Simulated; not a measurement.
# O4Co2Ag2, a composed functional: a self-consistent calculation at fixed positions

Program: an electronic-structure code (development build), plane waves with its own PAW datasets. The cell is a known structure type with other elements put in, at an estimated volume. It was generated, and needn't be a real material.

## Input

Lengths are in Å, energies in eV and positions fractional. Keys for the starting density, mixing and convergence are left out.

```yaml
crystal:
  lattice:
    - [5.84372412, 0.0, 0.0]
    - [0.0, 2.79568636, 0.0]
    - [-1.8815146, 0.0, 5.75445027]
  atoms:
    - { symbol: O, position: [0.2969, 0.504, 0.3561] }
    - { symbol: O, position: [0.7031, 0.004, 0.1439] }
    - { symbol: O, position: [0.7031, 0.496, 0.6439] }
    - { symbol: O, position: [0.2969, 0.996, 0.8561] }
    - { symbol: Co, position: [0.5, 0.0, 0.5] }
    - { symbol: Co, position: [0.5, 0.5, 0.0] }
    - { symbol: Ag, position: [0.0, 0.0, 0.0] }
    - { symbol: Ag, position: [0.0, 0.5, 0.5] }
kpoints:
  mp_grid: { grid: [3, 6, 3], shift: [0.0, 0.0, 0.0] }
magnetization:
  spin_polarized: false
scf:
  occupations: { method: fermi_dirac }
  lower_state_search: "off"
hamiltonian:
  pseudopotentials: { kind: paw }
  xc: { exchange: { rpbe: 0.74, rpw86: 0.26 }, correlation: lda }
basis:
  ecutwfc: 420
```

## Result

- Free energy: -27961.3678 eV per cell, -3495.1710 eV per atom (its zero depends on the PAW datasets)
- Energy extrapolated to zero smearing: -27961.2149 eV per cell
- Valence electrons: 96
- k-points at the start of the run: 20
- Spin: not polarised

Electrons near each atom are the smooth valence density's integral over a sphere (radii in Å: O 0.95, Co 1.39, Ag 1.40). The spheres may overlap, only waves up to 11 Å⁻¹ are summed, and the values aren't ionic charges.

| Atom | Electrons |
|---|---|
| O 1 | 5.68 |
| O 2 | 5.68 |
| O 3 | 5.68 |
| O 4 | 5.68 |
| Co 5 | 17.51 |
| Co 6 | 17.51 |
| Ag 7 | 18.03 |
| Ag 8 | 18.03 |

Long-wave Fourier components of the smooth valence density, as the integral over the cell of the density times exp(-iG·r), in electrons:

| h k l | d, Å | Re | Im |
|---|---|---|---|
| 1 0 0 | 5.554 | -3.75 | 0.00 |
| 1 0 -2 | 2.958 | -14.9 | 0.00 |
| 0 0 2 | 2.877 | 44.9 | 0.00 |
| 2 0 0 | 2.777 | 33.8 | 0.00 |
| 0 1 1 | 2.515 | 8.81 | 0.00 |
| 0 1 -1 | 2.515 | 8.81 | 0.00 |
| 1 1 0 | 2.497 | 0.37 | 0.00 |
| 1 -1 0 | 2.497 | -0.37 | 0.00 |
| 1 1 -1 | 2.417 | 29.2 | 0.00 |
| 1 -1 -1 | 2.417 | 29.2 | 0.00 |
| 2 0 -2 | 2.407 | 54.3 | 0.00 |
| 1 0 2 | 2.282 | 12.7 | 0.00 |
| 1 1 1 | 2.182 | 47.2 | 0.00 |
| 1 -1 1 | 2.182 | 47.2 | 0.00 |

This state isn't known to be the ground state. Spin polarisation was switched off, and a magnetic state may lie much lower.
